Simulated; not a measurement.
# SIO4, a composed functional: a self-consistent calculation at fixed positions

Program: an electronic-structure code (development build), plane waves with its own PAW datasets. The cell is a known structure type with other elements put in, then strained and with its atoms displaced. It was generated, and needn't be a real material.

## Input

Lengths are in Å, energies in eV and positions fractional. Keys for the starting density, mixing and convergence are left out.

```yaml
crystal:
  lattice:
    - [0.093201, 5.192383, -0.143886]
    - [5.302193, 0.093201, 0.061213]
    - [2.650662, 2.75335, -4.037656]
  atoms:
    - { symbol: S, position: [0.995837, 0.005372, 0.003659] }
    - { symbol: I, position: [0.73628, 0.24923, 0.510921] }
    - { symbol: O, position: [0.368149, 0.005307, 0.733514] }
    - { symbol: O, position: [0.993871, 0.09737, 0.256661] }
    - { symbol: O, position: [0.892072, 0.251895, 0.749257] }
    - { symbol: O, position: [0.738371, 0.632376, 0.261279] }
kpoints:
  mp_grid: { grid: [4, 4, 5], shift: [0.5, 0.5, 0.0] }
magnetization:
  spin_polarized: false
scf:
  occupations: { method: gaussian, width: 0.1292 }
  lower_state_search: "off"
hamiltonian:
  pseudopotentials: { kind: paw }
  xc: { exchange: pbe, correlation: lyp }
basis:
  ecutwfc: 420
```

## Result

- Free energy: -10668.8365 eV per cell, -1778.1394 eV per atom (its zero depends on the PAW datasets)
- Energy extrapolated to zero smearing: -10668.8237 eV per cell
- Valence electrons: 47
- k-points at the start of the run: 40
- Spin: not polarised

Electrons near each atom are the smooth valence density's integral over a sphere (radii in Å: S 1.32, I 1.40, O 0.95). The spheres may overlap, only waves up to 11 Å⁻¹ are summed, and the values aren't ionic charges.

| Atom | Electrons |
|---|---|
| S 1 | 6.62 |
| I 2 | 16.52 |
| O 3 | 5.95 |
| O 4 | 5.85 |
| O 5 | 5.80 |
| O 6 | 5.80 |

Long-wave Fourier components of the smooth valence density, as its integral over the cell times exp(-iG·r), in electrons:

| h k l | d, Å | Re | Im |
|---|---|---|---|
| 0 1 0 | 4.466 | 9.74 | -17.4 |
| 1 0 1 | 4.463 | 10.1 | -16.9 |
| 0 1 1 | 4.365 | 10.3 | 16.6 |
| 1 0 0 | 4.240 | 7.89 | 17.3 |
| 0 0 1 | 3.991 | -9.72 | 0.73 |
| 1 1 1 | 3.775 | -6.88 | -0.71 |
| 1 -1 0 | 3.640 | -6.78 | -0.75 |
| 1 1 2 | 2.775 | 10.9 | 11.6 |
| 1 -1 1 | 2.768 | 11.1 | -11.6 |
| 1 1 0 | 2.711 | 11.3 | -10.7 |
| 0 2 1 | 2.649 | 2.61 | -1.25 |
| 1 -1 -1 | 2.617 | 10.6 | 13.5 |
| 2 0 1 | 2.592 | 2.47 | 1.02 |
| 1 0 2 | 2.423 | -3.03 | 5.37 |

This state isn't known to be the ground state.
